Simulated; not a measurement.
# Ge2BSc4, PBE: a self-consistent calculation at fixed positions

Program: an electronic-structure code (development build), plane waves with its own PAW datasets. The cell is a known structure type with other elements put in, then strained and with its atoms displaced. It was generated, and needn't be a real material.

## Input

Lengths are in Å, energies in eV and positions fractional. Keys for the starting density, mixing and convergence are left out.

```yaml
crystal:
  lattice:
    - [4.848303, 0.183163, -0.056894]
    - [-2.265528, 4.241561, -0.045685]
    - [-2.44917, 1.235606, 7.083256]
  atoms:
    - { symbol: Ge, position: [0.376066, 0.55863, 0.236169] }
    - { symbol: Ge, position: [0.284707, 0.736741, 0.803225] }
    - { symbol: B, position: [0.125545, 0.871491, 0.365017] }
    - { symbol: Sc, position: [0.82915, 0.151028, 0.517938] }
    - { symbol: Sc, position: [0.718718, 0.306966, 0.108112] }
    - { symbol: Sc, position: [0.990444, 0.983482, 0.006731] }
    - { symbol: Sc, position: [0.53564, 0.451006, 0.61018] }
kpoints:
  mp_grid: { grid: [4, 4, 3], shift: [0.0, 0.0, 0.0] }
magnetization:
  spin_polarized: false
scf:
  occupations: { method: fermi_dirac }
  lower_state_search: "off"
hamiltonian:
  pseudopotentials: { kind: paw }
  xc: pbe
basis:
  ecutwfc: 420
```

## Result

- Free energy: -17286.5501 eV per cell, -2469.5072 eV per atom (its zero depends on the PAW datasets)
- Energy extrapolated to zero smearing: -17286.3704 eV per cell
- Valence electrons: 75
- k-points at the start of the run: 26
- Spin: not polarised

Electrons near each atom are the smooth valence density's integral over a sphere (radii in Å: Ge 1.40, B 1.15, Sc 1.40). The spheres may overlap, only waves up to 11 Å⁻¹ are summed, and the values aren't ionic charges.

| Atom | Electrons |
|---|---|
| Ge 1 | 12.86 |
| Ge 2 | 12.66 |
| B 3 | 2.19 |
| Sc 4 | 9.48 |
| Sc 5 | 9.58 |
| Sc 6 | 9.54 |
| Sc 7 | 9.57 |

Long-wave Fourier components of the smooth valence density, as its integral over the cell times exp(-iG·r), in electrons:

| h k l | d, Å | Re | Im |
|---|---|---|---|
| 0 0 1 | 7.075 | 3.76 | -1.90 |
| 0 1 0 | 4.263 | -8.01 | 1.33 |
| 1 0 0 | 4.242 | -6.67 | -3.40 |
| 1 0 -1 | 4.084 | 2.06 | -5.83 |
| 1 -1 -1 | 4.022 | -6.94 | 2.78 |
| 0 1 1 | 3.959 | -3.04 | 11.9 |
| 1 -1 0 | 3.817 | -1.63 | 9.99 |
| 0 0 2 | 3.538 | -2.06 | -9.82 |
| 0 1 -1 | 3.406 | 11.5 | 0.40 |
| 1 0 1 | 3.312 | 9.65 | -3.68 |
| 1 -1 -2 | 3.245 | 11.4 | -0.30 |
| 1 0 -2 | 3.097 | 1.78 | 15.0 |
| 0 1 2 | 2.981 | 2.57 | -8.35 |
| 1 -1 1 | 2.944 | 2.34 | -9.82 |

This state isn't known to be the ground state.
